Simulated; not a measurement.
# Nb6In2, r2SCAN: a self-consistent calculation at fixed positions

Program: an electronic-structure code (development build), plane waves with its own PAW datasets. The cell matches entry 1538629 of the Crystallography Open Database, at 1.035 times its volume per atom.

## Input

Lengths are in Å, energies in eV and positions fractional. Keys for the starting density, mixing and convergence are left out.

```yaml
crystal:
  lattice:
    - [5.364598, 0.0, 0.0]
    - [0.0, 5.364598, 0.0]
    - [0.0, 0.0, 5.364598]
  atoms:
    - { symbol: Nb, position: [0.25, 0.0, 0.5] }
    - { symbol: Nb, position: [0.5, 0.75, 0.0] }
    - { symbol: Nb, position: [0.75, 0.0, 0.5] }
    - { symbol: Nb, position: [0.5, 0.25, 0.0] }
    - { symbol: Nb, position: [0.0, 0.5, 0.75] }
    - { symbol: Nb, position: [0.0, 0.5, 0.25] }
    - { symbol: In, position: [0.0, 0.0, 0.0] }
    - { symbol: In, position: [0.5, 0.5, 0.5] }
kpoints:
  mp_grid: { grid: [4, 4, 4], shift: [0.5, 0.5, 0.5] }
magnetization:
  spin_polarized: false
scf:
  occupations: { method: fermi_dirac }
  lower_state_search: "off"
hamiltonian:
  pseudopotentials: { kind: paw }
  xc: r2scan
basis:
  ecutwfc: 500
```

## Result

- Free energy: -38605.9673 eV per cell, -4825.7459 eV per atom (its zero depends on the PAW datasets)
- Energy extrapolated to zero smearing: -38605.7733 eV per cell
- Valence electrons: 104
- k-points at the start of the run: 4
- Spin: not polarised

Electrons near each atom are the smooth valence density's integral over a sphere (radii in Å: Nb 1.40, In 1.40). The spheres may overlap, only waves up to 11 Å⁻¹ are summed, and the values aren't ionic charges.

| Atom | Electrons |
|---|---|
| Nb 1 | 11.32 |
| Nb 2 | 11.32 |
| Nb 3 | 11.32 |
| Nb 4 | 11.32 |
| Nb 5 | 11.32 |
| Nb 6 | 11.32 |
| In 7 | 11.79 |
| In 8 | 11.79 |

Long-wave Fourier components of the smooth valence density, as its integral over the cell times exp(-iG·r), in electrons:

| h k l | d, Å | Re | Im |
|---|---|---|---|
| 0 1 1 | 3.793 | 1.17 | 0.00 |
| 0 1 -1 | 3.793 | 1.17 | 0.00 |
| 1 0 1 | 3.793 | 1.17 | 0.00 |
| 1 0 -1 | 3.793 | 1.17 | 0.00 |
| 1 1 0 | 3.793 | 1.17 | 0.00 |
| 1 -1 0 | 3.793 | 1.17 | 0.00 |
| 0 0 2 | 2.682 | 25.5 | 0.00 |
| 0 2 0 | 2.682 | 25.5 | 0.00 |
| 2 0 0 | 2.682 | 25.5 | 0.00 |
| 0 1 2 | 2.399 | 20.0 | 0.00 |
| 0 1 -2 | 2.399 | 20.0 | 0.00 |
| 0 2 1 | 2.399 | -20.0 | 0.00 |
| 0 2 -1 | 2.399 | -20.0 | 0.00 |
| 1 0 2 | 2.399 | -20.0 | 0.00 |

This state isn't known to be the ground state.
